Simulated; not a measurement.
# F4S4Hg6, PBE: a self-consistent calculation at fixed positions

Program: an electronic-structure code (development build), plane waves with its own PAW datasets. The cell matches entry 1528807 of the Crystallography Open Database, at 1.001 times its volume per atom.

## Input

Lengths are in Å, energies in eV and positions fractional. Keys for the starting density, mixing and convergence are left out.

```yaml
crystal:
  lattice:
    - [-4.070814, 4.070814, 4.070814]
    - [4.070814, -4.070814, 4.070814]
    - [4.070814, 4.070814, -4.070814]
  atoms:
    - { symbol: F, position: [0.08, 0.08, 0.08] }
    - { symbol: F, position: [0.5, 0.0, 0.42] }
    - { symbol: F, position: [0.42, 0.5, 0.0] }
    - { symbol: F, position: [0.0, 0.42, 0.5] }
    - { symbol: S, position: [0.576, 0.576, 0.576] }
    - { symbol: S, position: [0.5, 0.0, 0.924] }
    - { symbol: S, position: [0.924, 0.5, 0.0] }
    - { symbol: S, position: [0.0, 0.924, 0.5] }
    - { symbol: Hg, position: [0.25, 0.578, 0.328] }
    - { symbol: Hg, position: [0.75, 0.922, 0.172] }
    - { symbol: Hg, position: [0.328, 0.25, 0.578] }
    - { symbol: Hg, position: [0.172, 0.75, 0.922] }
    - { symbol: Hg, position: [0.578, 0.328, 0.25] }
    - { symbol: Hg, position: [0.922, 0.172, 0.75] }
kpoints:
  mp_grid: { grid: [3, 3, 3], shift: [0.0, 0.0, 0.0] }
magnetization:
  spin_polarized: false
scf:
  occupations: { method: fermi_dirac }
  lower_state_search: "off"
hamiltonian:
  pseudopotentials: { kind: paw }
  xc: pbe
basis:
  ecutwfc: 420
```

## Result

- Free energy: -89721.7567 eV per cell, -6408.6969 eV per atom (its zero depends on the PAW datasets)
- Energy extrapolated to zero smearing: -89721.7567 eV per cell
- Valence electrons: 172
- k-points at the start of the run: 4
- Spin: not polarised

Electrons near each atom are the smooth valence density's integral over a sphere (radii in Å: F 0.96, S 1.32, Hg 1.40). The spheres may overlap, only waves up to 11 Å⁻¹ are summed, and the values aren't ionic charges.

| Atom | Electrons |
|---|---|
| F 1 | 6.62 |
| F 2 | 6.62 |
| F 3 | 6.62 |
| F 4 | 6.62 |
| S 5 | 5.42 |
| S 6 | 5.42 |
| S 7 | 5.42 |
| S 8 | 5.42 |
| Hg 9 | 18.58 |
| Hg 10 | 18.58 |
| Hg 11 | 18.58 |
| Hg 12 | 18.58 |
| Hg 13 | 18.58 |
| Hg 14 | 18.58 |

Long-wave Fourier components of the smooth valence density, as its integral over the cell times exp(-iG·r), in electrons:

| h k l | d, Å | Re | Im |
|---|---|---|---|
| 0 0 1 | 5.757 | 0.00 | -16.3 |
| 0 1 0 | 5.757 | 0.00 | -16.3 |
| 0 1 -1 | 5.757 | 0.00 | 16.3 |
| 1 0 0 | 5.757 | 0.00 | -16.3 |
| 1 0 -1 | 5.757 | 0.00 | -16.3 |
| 1 -1 0 | 5.757 | 0.00 | 16.3 |
| 1 1 -1 | 4.071 | -8.55 | 0.00 |
| 1 -1 1 | 4.071 | -8.55 | 0.00 |
| 1 -1 -1 | 4.071 | -8.55 | 0.00 |
| 0 1 1 | 3.324 | 18.4 | 29.1 |
| 0 1 -2 | 3.324 | 18.4 | 29.1 |
| 0 2 -1 | 3.324 | -18.4 | 29.1 |
| 1 0 1 | 3.324 | 18.4 | 29.1 |
| 1 0 -2 | 3.324 | -18.4 | -29.1 |

This state isn't known to be the ground state.
